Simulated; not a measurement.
# LuKP2, a composed functional: a self-consistent calculation at fixed positions

Program: an electronic-structure code (development build), plane waves with its own PAW datasets. The cell is a known structure type with other elements put in, then strained and with its atoms displaced. It was generated, and needn't be a real material.

## Input

Lengths are in Å, energies in eV and positions fractional. Keys for the starting density, mixing and convergence are left out.

```yaml
crystal:
  lattice:
    - [3.799434, -0.002487, 0.002791]
    - [-1.901871, 3.292058, 0.001584]
    - [-1.895283, 1.104533, 7.014354]
  atoms:
    - { symbol: Lu, position: [0.528079, 0.516437, 0.515434] }
    - { symbol: K, position: [0.041586, 0.015253, 0.027452] }
    - { symbol: P, position: [0.255915, 0.780795, 0.675376] }
    - { symbol: P, position: [0.764179, 0.215739, 0.287832] }
kpoints:
  mp_grid: { grid: [3, 3, 2], shift: [0, 0, 0] }
magnetization:
  spin_polarized: false
scf:
  occupations: { method: fermi_dirac, width: 0.0124 }
hamiltonian:
  pseudopotentials: { kind: paw }
  xc:
    exchange: pbe
    correlation: pbe
    exx: { coeff: 0.319, omega: 0.143 }
basis:
  ecutwfc: 420
```

## Result

The hybrid ran on the mesh above. Its free energy and density were then corrected to a 6×6×3 mesh, by adding the change that a PBE run showed between the two meshes.

- Free energy: -17784.1990 eV per cell, -4446.0497 eV per atom (its zero depends on the PAW datasets)
- Valence electrons: 44
- k-points at the start of the run: 10
- Spin: not polarised

Electrons near each atom are the smooth valence density's integral over a sphere (radii in Å: Lu 1.40, K 1.40, P 1.39). The spheres may overlap, only waves up to 11 Å⁻¹ are summed, and the values aren't ionic charges.

| Atom | Electrons |
|---|---|
| Lu 1 | 23.30 |
| K 2 | 7.96 |
| P 3 | 4.72 |
| P 4 | 4.45 |

Long-wave Fourier components of the smooth valence density, as its integral over the cell times exp(-iG·r), in electrons:

| h k l | d, Å | Re | Im |
|---|---|---|---|
| 0 0 1 | 7.015 | -18.1 | 0.56 |
| 0 0 2 | 3.507 | 20.1 | -6.43 |
| 1 -1 -1 | 3.253 | -12.0 | -0.49 |
| 0 1 0 | 3.250 | -11.6 | 1.40 |
| 1 0 0 | 3.250 | -12.4 | 1.72 |
| 1 -1 0 | 3.143 | 19.0 | -1.87 |
| 0 1 1 | 3.142 | 18.5 | -5.43 |
| 1 0 -1 | 3.137 | 19.1 | -1.18 |
| 1 0 1 | 2.791 | 22.9 | -6.21 |
| 1 -1 -2 | 2.791 | 23.6 | 1.92 |
| 0 1 -1 | 2.788 | 23.6 | -0.09 |
| 0 1 2 | 2.595 | -9.87 | 3.06 |
| 1 -1 1 | 2.594 | -10.0 | 1.22 |
| 1 0 -2 | 2.589 | -9.82 | -0.38 |

This state isn't known to be the ground state.
